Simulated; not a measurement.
# Pb2V2O6, PBE +U: a self-consistent calculation at fixed positions

Program: an electronic-structure code (development build), plane waves with its own PAW datasets. The cell matches entry 4004041 of the Crystallography Open Database, at 0.992 times its volume per atom.

## Input

Lengths are in Å, energies in eV and positions fractional. Keys for the starting density, mixing and convergence are left out.

```yaml
crystal:
  lattice:
    - [7.58580512, 0.0, 0.0]
    - [0.0, 3.79290256, 0.0]
    - [0.0, 0.0, 4.63719035]
  atoms:
    - { symbol: Pb, position: [0.0, 0.0, 0.0] }
    - { symbol: Pb, position: [0.5, 0.0, 0.0] }
    - { symbol: V, position: [0.25, 0.5, 0.5677], spin: 2.0 }
    - { symbol: V, position: [0.75, 0.5, 0.5677], spin: -2.0 }
    - { symbol: O, position: [0.25, 0.5, 0.2087] }
    - { symbol: O, position: [0.75, 0.5, 0.2087] }
    - { symbol: O, position: [0.25, 0.0, 0.6919] }
    - { symbol: O, position: [0.75, 0.0, 0.6919] }
    - { symbol: O, position: [0.0, 0.5, 0.6919] }
    - { symbol: O, position: [0.5, 0.5, 0.6919] }
kpoints:
  mp_grid: { grid: [3, 5, 4], shift: [0.5, 0.5, 0.0] }
magnetization:
  spin_polarized: true
scf:
  occupations: { method: fermi_dirac }
hamiltonian:
  pseudopotentials: { kind: paw }
  xc: pbe
  hubbard:
    projectors: all-electron-ortho-atomic
    sites: [{ species: V, l: d, u_eff: 1.95 }]
basis:
  ecutwfc: 420
```

## Result

- Free energy: -33042.7276 eV per cell, -3304.2728 eV per atom (its zero depends on the PAW datasets)
- Energy extrapolated to zero smearing: -33042.7266 eV per cell
- Valence electrons: 90
- k-points at the start of the run: 18
- Spin: collinear
- Total spin moment of the cell: about 0.0 μB

Electrons near each atom are the smooth valence density's integral over a sphere (radii in Å: Pb 1.40, V 1.40, O 0.95). The spheres may overlap, only waves up to 11 Å⁻¹ are summed, and the values aren't ionic charges. The spin moments are the program's own, from other spheres that don't overlap.

| Atom | Electrons | Spin moment, μB |
|---|---|---|
| Pb 1 | 11.95 | 0.00 |
| Pb 2 | 11.95 | 0.00 |
| V 3 | 13.42 | 0.69 |
| V 4 | 13.42 | -0.69 |
| O 5 | 5.70 | -0.07 |
| O 6 | 5.70 | 0.07 |
| O 7 | 5.72 | 0.00 |
| O 8 | 5.72 | 0.00 |
| O 9 | 5.72 | 0.00 |
| O 10 | 5.72 | 0.00 |

Long-wave Fourier components of the smooth valence density, as its integral over the cell times exp(-iG·r), in electrons:

| h k l | d, Å | Re | Im |
|---|---|---|---|
| 0 0 1 | 4.637 | -3.21 | 18.1 |
| 0 1 0 | 3.793 | -10.5 | 0.00 |
| 2 0 0 | 3.793 | -10.5 | 0.00 |
| 0 1 1 | 2.936 | 27.1 | 1.84 |
| 0 1 -1 | 2.936 | 27.1 | -1.84 |
| 2 0 1 | 2.936 | 27.1 | 1.83 |
| 2 0 -1 | 2.936 | 27.1 | -1.83 |
| 2 1 0 | 2.682 | 19.8 | 0.00 |
| 2 -1 0 | 2.682 | 19.8 | 0.00 |
| 2 1 1 | 2.322 | 5.81 | -15.3 |
| 2 1 -1 | 2.322 | 5.81 | 15.3 |
| 2 -1 1 | 2.322 | 5.81 | -15.3 |
| 2 -1 -1 | 2.322 | 5.81 | 15.3 |
| 0 0 2 | 2.319 | 2.57 | -23.6 |

This state isn't known to be the ground state.
